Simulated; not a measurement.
# PbTi, ωPBEh: a self-consistent calculation at fixed positions

Program: an electronic-structure code (development build), plane waves with its own PAW datasets. The cell is a known structure type with other elements put in, at an estimated volume. It was generated, and needn't be a real material.

## Input

Lengths are in Å, energies in eV and positions fractional. Keys for the starting density, mixing and convergence are left out.

```yaml
crystal:
  lattice:
    - [3.601265, 0.0, 0.0]
    - [0.0, 3.601265, 0.0]
    - [0.0, 0.0, 3.601265]
  atoms:
    - { symbol: Pb, position: [0.0, 0.0, 0.0] }
    - { symbol: Ti, position: [0.5, 0.5, 0.5] }
kpoints:
  mp_grid: { grid: [3, 3, 3], shift: [0, 0, 0] }
magnetization:
  spin_polarized: false
scf:
  occupations: { method: fermi_dirac }
hamiltonian:
  pseudopotentials: { kind: paw }
  xc: wpbeh
basis:
  ecutwfc: 420
```

## Result

The hybrid ran on the mesh above. Its free energy and density were then corrected to a 5×5×5 mesh, by adding the change that a PBE run showed between the two meshes.

- Free energy: -14397.0620 eV per cell, -7198.5310 eV per atom (its zero depends on the PAW datasets)
- Valence electrons: 26
- k-points at the start of the run: 4
- Spin: not polarised

Electrons near each atom are the smooth valence density's integral over a sphere (radii in Å: Pb 1.40, Ti 1.40). The spheres may overlap, only waves up to 11 Å⁻¹ are summed, and the values aren't ionic charges.

| Atom | Electrons |
|---|---|
| Pb 1 | 12.10 |
| Ti 2 | 10.53 |

Long-wave Fourier components of the smooth valence density, as its integral over the cell times exp(-iG·r), in electrons:

| h k l | d, Å | Re | Im |
|---|---|---|---|
| 0 0 1 | 3.601 | 0.67 | 0.00 |
| 0 1 0 | 3.601 | 0.67 | 0.00 |
| 1 0 0 | 3.601 | 0.67 | 0.00 |
| 0 1 1 | 2.546 | 12.4 | 0.00 |
| 0 1 -1 | 2.546 | 12.4 | 0.00 |
| 1 0 1 | 2.546 | 12.4 | 0.00 |
| 1 0 -1 | 2.546 | 12.4 | 0.00 |
| 1 1 0 | 2.546 | 12.4 | 0.00 |
| 1 -1 0 | 2.546 | 12.4 | 0.00 |
| 1 1 1 | 2.079 | -0.47 | 0.00 |
| 1 1 -1 | 2.079 | -0.47 | 0.00 |
| 1 -1 1 | 2.079 | -0.47 | 0.00 |
| 1 -1 -1 | 2.079 | -0.47 | 0.00 |
| 0 0 2 | 1.801 | 7.78 | 0.00 |

This state isn't known to be the ground state.
